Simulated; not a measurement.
# I2NC5H3, BLYP with spin-orbit coupling: a self-consistent calculation at fixed positions

Program: an electronic-structure code (development build), plane waves with its own PAW datasets. The cell comes from a database entry, at a slightly scaled volume.

## Input

Lengths are in Å, energies in eV and positions fractional. Keys for the starting density, mixing and convergence are left out.

```yaml
crystal:
  lattice:
    - [-3.411873, 0.0, 3.106986]
    - [3.411873, 0.0, 3.106986]
    - [0.0, 8.53031, 3.106986]
  atoms:
    - { symbol: I, position: [0.02609, 0.02609, 0.65822] }
    - { symbol: I, position: [0.68431, 0.68431, 0.34178] }
    - { symbol: "N", position: [0.7865, 0.7865, 0.0] }
    - { symbol: C, position: [0.7396, 0.7396, 0.8684] }
    - { symbol: C, position: [0.608, 0.608, 0.1316] }
    - { symbol: C, position: [0.5213, 0.5213, 0.858] }
    - { symbol: C, position: [0.3793, 0.3793, 0.142] }
    - { symbol: H, position: [0.493913, 0.493913, 0.747531] }
    - { symbol: H, position: [0.241444, 0.241444, 0.252469] }
    - { symbol: C, position: [0.342, 0.342, 0.0] }
    - { symbol: H, position: [0.169305, 0.169305, 0.0] }
kpoints:
  mp_grid: { grid: [4, 4, 2], shift: [0.5, 0.5, 0.5] }
magnetization:
  noncollinear: true
  spin_orbit: true
scf:
  occupations: { method: fermi_dirac }
hamiltonian:
  pseudopotentials: { kind: paw_fr }
  xc: blyp
basis:
  ecutwfc: 420
```

## Result

- Free energy: -16758.0011 eV per cell, -1523.4546 eV per atom (its zero depends on the PAW datasets)
- Energy extrapolated to zero smearing: -16758.0011 eV per cell
- Valence electrons: 62
- k-points at the start of the run: 10
- Spin: spinor wavefunctions, with every site's spin moment under 0.01 μB

Electrons near each atom are the smooth valence density's integral over a sphere (radii in Å: I 1.40, N 1.02, C 1.06, H 0.66). The spheres may overlap, only waves up to 11 Å⁻¹ are summed, and the values aren't ionic charges.

| Atom | Electrons |
|---|---|
| I 1 | 15.15 |
| I 2 | 15.15 |
| N 3 | 5.54 |
| C 4 | 4.68 |
| C 5 | 4.68 |
| C 6 | 4.74 |
| C 7 | 4.74 |
| H 8 | 0.89 |
| H 9 | 0.89 |
| C 10 | 4.73 |
| H 11 | 0.89 |

Long-wave Fourier components of the smooth valence density, as its integral over the cell times exp(-iG·r), in electrons:

| h k l | d, Å | Re | Im |
|---|---|---|---|
| 0 0 1 | 8.530 | 1.89 | 0.00 |
| 0 1 0 | 4.436 | -1.27 | 12.9 |
| 0 1 1 | 4.436 | -1.27 | 12.9 |
| 1 0 0 | 4.436 | -1.27 | 12.9 |
| 1 0 1 | 4.436 | -1.27 | 12.9 |
| 0 0 2 | 4.265 | -5.84 | 0.00 |
| 1 0 2 | 3.574 | -15.7 | -15.6 |
| 1 0 -1 | 3.574 | -15.7 | -15.6 |
| 0 1 2 | 3.574 | -15.7 | -15.6 |
| 0 1 -1 | 3.574 | -15.7 | -15.6 |
| 1 -1 0 | 3.412 | 40.8 | 0.00 |
| 1 -1 1 | 3.168 | 1.54 | 0.00 |
| 1 -1 -1 | 3.168 | 1.54 | 0.00 |
| 1 1 1 | 3.107 | -8.29 | 23.7 |

This state isn't known to be the ground state.
